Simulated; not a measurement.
# TiNaS2, a composed functional: a self-consistent calculation at fixed positions

Program: an electronic-structure code (development build), plane waves with its own PAW datasets. The cell is strained, with displaced atoms. It was generated, and needn't be a real material.

## Input

Lengths are in Å, energies in eV and positions fractional. Keys for the starting density, mixing and convergence are left out.

```yaml
crystal:
  lattice:
    - [1.668723, 3.014266, 0.004449]
    - [-1.739385, 3.055062, 0.010016]
    - [-1.726838, 1.048464, 6.925245]
  atoms:
    - { symbol: Ti, position: [0.021237, 0.963385, 0.001326], spin: 1.0 }
    - { symbol: Na, position: [0.499588, 0.017962, 0.485092] }
    - { symbol: S, position: [0.279656, 0.444512, 0.836208] }
    - { symbol: S, position: [0.747081, 0.515707, 0.192801] }
kpoints:
  mp_grid: { grid: [6, 6, 3], shift: [0, 0, 0] }
magnetization:
  spin_polarized: true
scf:
  occupations: { method: fermi_dirac, width: 0.0499 }
hamiltonian:
  pseudopotentials: { kind: paw }
  xc:
    exchange: hjs_pbesol
    correlation: pbesol
    exx: { coeff: 0.179, omega: 0.241 }
basis:
  ecutwfc: 420
```

## Result

- Free energy: -5740.0080 eV per cell, -1435.0020 eV per atom (its zero depends on the PAW datasets)
- Energy extrapolated to zero smearing: -5740.0061 eV per cell
- Valence electrons: 33
- k-points at the start of the run: 56
- Spin: collinear
- Total spin moment of the cell: about 1.0 μB

Electrons near each atom are the smooth valence density's integral over a sphere (radii in Å: Ti 1.40, Na 1.40, S 1.32). The spheres may overlap, only waves up to 11 Å⁻¹ are summed, and the values aren't ionic charges. The spin moments are the program's own, from other spheres that don't overlap.

| Atom | Electrons | Spin moment, μB |
|---|---|---|
| Ti 1 | 11.46 | 0.61 |
| Na 2 | 8.25 | 0.01 |
| S 3 | 5.65 | 0.00 |
| S 4 | 5.56 | -0.01 |

Long-wave Fourier components of the smooth valence density, as its integral over the cell times exp(-iG·r), in electrons:

| h k l | d, Å | Re | Im |
|---|---|---|---|
| 0 0 1 | 6.920 | 6.99 | -1.30 |
| 0 0 2 | 3.460 | 10.8 | 1.95 |
| 1 1 0 | 3.000 | 0.01 | 1.42 |
| 0 1 1 | 2.973 | -0.76 | 1.70 |
| 1 1 1 | 2.916 | 8.84 | 0.80 |
| 1 0 0 | 2.912 | -0.03 | -0.93 |
| 0 1 0 | 2.879 | 8.54 | 0.27 |
| 1 0 -1 | 2.830 | 8.84 | -1.52 |
| 1 1 -1 | 2.614 | 15.9 | -0.13 |
| 0 1 2 | 2.604 | 15.6 | 1.64 |
| 1 0 1 | 2.559 | 15.6 | -0.88 |
| 1 1 2 | 2.455 | -2.42 | 0.38 |
| 0 1 -1 | 2.427 | -2.12 | 2.23 |
| 1 0 -2 | 2.401 | -2.32 | 0.17 |

This state isn't known to be the ground state.
